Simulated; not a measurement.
# GeRbI3, a composed functional: a self-consistent calculation at fixed positions

Program: an electronic-structure code (development build), plane waves with its own PAW datasets. The cell is strained, with displaced atoms. It was generated, and needn't be a real material.

## Input

Lengths are in Å, energies in eV and positions fractional. Keys for the starting density, mixing and convergence are left out.

```yaml
crystal:
  lattice:
    - [6.036387, 0.071873, -0.04751]
    - [0.071873, 6.0788, -0.016457]
    - [-0.04751, -0.016457, 6.019603]
  atoms:
    - { symbol: Ge, position: [0.035357, 0.981779, 0.024496] }
    - { symbol: Rb, position: [0.485498, 0.474736, 0.44176] }
    - { symbol: I, position: [0.513171, 0.980795, 0.997118] }
    - { symbol: I, position: [0.002737, 0.474945, 0.947931] }
    - { symbol: I, position: [0.969927, 0.971465, 0.540468] }
kpoints:
  mp_grid: { grid: [3, 3, 3], shift: [0.5, 0.0, 0.0] }
magnetization:
  spin_polarized: false
scf:
  occupations: { method: fermi_dirac }
  lower_state_search: "off"
hamiltonian:
  pseudopotentials: { kind: paw }
  xc: { exchange: r2scan, correlation: pbe }
basis:
  ecutwfc: 500
```

## Result

- Free energy: -30166.8193 eV per cell, -6033.3639 eV per atom (its zero depends on the PAW datasets)
- Energy extrapolated to zero smearing: -30166.8192 eV per cell
- Valence electrons: 74
- k-points at the start of the run: 14
- Spin: not polarised

Electrons near each atom are the smooth valence density's integral over a sphere (radii in Å: Ge 1.40, Rb 1.40, I 1.40). The spheres may overlap, only waves up to 11 Å⁻¹ are summed, and the values aren't ionic charges.

| Atom | Electrons |
|---|---|
| Ge 1 | 12.37 |
| Rb 2 | 7.44 |
| I 3 | 15.09 |
| I 4 | 15.08 |
| I 5 | 15.08 |

Long-wave Fourier components of the smooth valence density, as the integral over the cell of the density times exp(-iG·r), in electrons:

| h k l | d, Å | Re | Im |
|---|---|---|---|
| 0 1 0 | 6.077 | 19.9 | 2.39 |
| 1 0 0 | 6.035 | 19.6 | 0.38 |
| 0 0 1 | 6.019 | 20.1 | 4.30 |
| 1 1 0 | 4.334 | 3.03 | 2.59 |
| 1 0 -1 | 4.295 | 4.30 | -10.9 |
| 0 1 -1 | 4.288 | 4.78 | -0.16 |
| 0 1 1 | 4.266 | 4.60 | -0.81 |
| 1 -1 0 | 4.232 | 3.80 | 0.88 |
| 1 0 1 | 4.229 | 2.07 | 4.01 |
| 1 1 -1 | 3.542 | -26.8 | -3.75 |
| 1 1 1 | 3.492 | -27.0 | -12.6 |
| 1 -1 -1 | 3.474 | -26.3 | 5.19 |
| 1 -1 1 | 3.450 | -28.9 | -3.14 |
| 0 2 0 | 3.039 | 42.6 | 12.7 |

This state isn't known to be the ground state.
